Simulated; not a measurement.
# Er2Pt2, PBE: a self-consistent calculation at fixed positions

Program: an electronic-structure code (development build), plane waves with its own PAW datasets. The cell is a known structure type with other elements put in, at an estimated volume. It was generated, and needn't be a real material.

## Input

Lengths are in Å, energies in eV and positions fractional. Keys for the starting density, mixing and convergence are left out.

```yaml
crystal:
  lattice:
    - [3.39520438, 3.39520438, 0.0]
    - [3.39520438, -3.39520438, 0.0]
    - [0.0, 0.0, 3.39520438]
  atoms:
    - { symbol: Er, position: [0.0, 0.5, 0.5], spin: 3.0 }
    - { symbol: Er, position: [0.5, 0.0, 0.5], spin: 3.0 }
    - { symbol: Pt, position: [0.0, 0.0, 0.0] }
    - { symbol: Pt, position: [0.5, 0.5, 0.0] }
kpoints:
  mp_grid: { grid: [4, 4, 5], shift: [0.0, 0.0, 0.0] }
magnetization:
  spin_polarized: true
scf:
  occupations: { method: cold, width: 0.0657 }
hamiltonian:
  pseudopotentials: { kind: paw }
  xc: pbe
basis:
  ecutwfc: 420
```

## Result

- Free energy: -49224.7192 eV per cell, -12306.1798 eV per atom (its zero depends on the PAW datasets)
- Energy extrapolated to zero smearing: -49224.7152 eV per cell
- Valence electrons: 80
- k-points at the start of the run: 42 (the crystal's symmetry wasn't imposed)
- Spin: collinear
- Total spin moment of the cell: about 5.1 μB

Electrons near each atom are the smooth valence density's integral over a sphere (radii in Å: Er 1.40, Pt 1.40). The spheres may overlap, only waves up to 11 Å⁻¹ are summed, and the values aren't ionic charges. The spin moments are the program's own, from other spheres that don't overlap.

| Atom | Electrons | Spin moment, μB |
|---|---|---|
| Er 1 | 20.10 | 2.59 |
| Er 2 | 20.10 | 2.59 |
| Pt 3 | 17.05 | -0.02 |
| Pt 4 | 17.05 | -0.01 |

Long-wave Fourier components of the smooth valence density, as the integral over the cell of the density times exp(-iG·r), in electrons:

| h k l | d, Å | Re | Im |
|---|---|---|---|
| 0 0 1 | 3.395 | -6.99 | 0.00 |
| 1 1 0 | 3.395 | -7.01 | 0.00 |
| 1 -1 0 | 3.395 | -7.01 | 0.00 |
| 0 2 0 | 2.401 | 41.3 | 0.00 |
| 1 1 1 | 2.401 | 41.3 | 0.00 |
| 1 1 -1 | 2.401 | 41.3 | 0.00 |
| 1 -1 1 | 2.401 | 41.3 | 0.00 |
| 1 -1 -1 | 2.401 | 41.3 | 0.00 |
| 2 0 0 | 2.401 | 41.3 | 0.00 |
| 0 2 1 | 1.960 | -7.82 | 0.00 |
| 0 2 -1 | 1.960 | -7.82 | 0.00 |
| 2 0 1 | 1.960 | -7.82 | 0.00 |
| 2 0 -1 | 1.960 | -7.82 | 0.00 |
| 0 0 2 | 1.698 | 25.4 | 0.00 |

This state isn't known to be the ground state. An open f shell has many self-consistent states, and a run often ends in a higher one.
